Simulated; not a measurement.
# Sc, a composed functional: a self-consistent calculation at fixed positions

Program: an electronic-structure code (development build), plane waves with its own PAW datasets. The system is an isolated atom, molecule or cluster in a periodic box.

## Input

Lengths are in Å, energies in eV and positions fractional. Keys for the starting density, mixing and convergence are left out.

```yaml
crystal:
  lattice:
    - [9.603828, 0.0, 0.0]
    - [0.0, 8.524707, 0.0]
    - [0.0, 0.0, 10.746132]
  atoms:
    - { symbol: Sc, position: [0.254605, 0.717758, 0.867239] }
kpoints:
  mp_grid: { grid: [1, 1, 1], shift: [0.0, 0.0, 0.0] }
magnetization:
  spin_polarized: false
scf:
  occupations: { method: fermi_dirac, width: 0.0425 }
  lower_state_search: "off"
hamiltonian:
  pseudopotentials: { kind: paw }
  xc: { exchange: slater, correlation: lda }
basis:
  ecutwfc: 420
```

## Result

- Free energy: -2084.0841 eV per cell, -2084.0841 eV per atom (its zero depends on the PAW datasets)
- Energy extrapolated to zero smearing: -2084.0151 eV per cell
- Valence electrons: 11
- k-points at the start of the run: 1
- Spin: not polarised

Electrons near each atom are the smooth valence density's integral over a sphere (radii in Å: Sc 1.40). The spheres may overlap, only waves up to 11 Å⁻¹ are summed, and the values aren't ionic charges.

| Atom | Electrons |
|---|---|
| Sc 1 | 9.20 |

Long-wave Fourier components of the smooth valence density, as its integral over the cell times exp(-iG·r), in electrons:

| h k l | d, Å | Re | Im |
|---|---|---|---|
| 0 0 1 | 10.746 | 6.91 | 7.62 |
| 1 0 0 | 9.604 | -0.29 | -10.1 |
| 0 1 0 | 8.525 | -1.99 | 9.69 |
| 1 0 1 | 7.161 | 6.88 | -6.61 |
| 1 0 -1 | 7.161 | -7.25 | -6.20 |
| 0 1 1 | 6.678 | -8.05 | 4.76 |
| 0 1 -1 | 6.678 | 5.52 | 7.55 |
| 1 1 0 | 6.375 | 9.09 | 1.59 |
| 1 -1 0 | 6.375 | -8.98 | 2.12 |
| 1 1 1 | 5.483 | 4.68 | 7.42 |
| 1 1 -1 | 5.483 | 6.93 | -5.38 |
| 1 -1 1 | 5.483 | -7.23 | -4.97 |
| 1 -1 -1 | 5.483 | -4.24 | 7.68 |
| 0 0 2 | 5.373 | -0.85 | 8.68 |

This state isn't known to be the ground state.
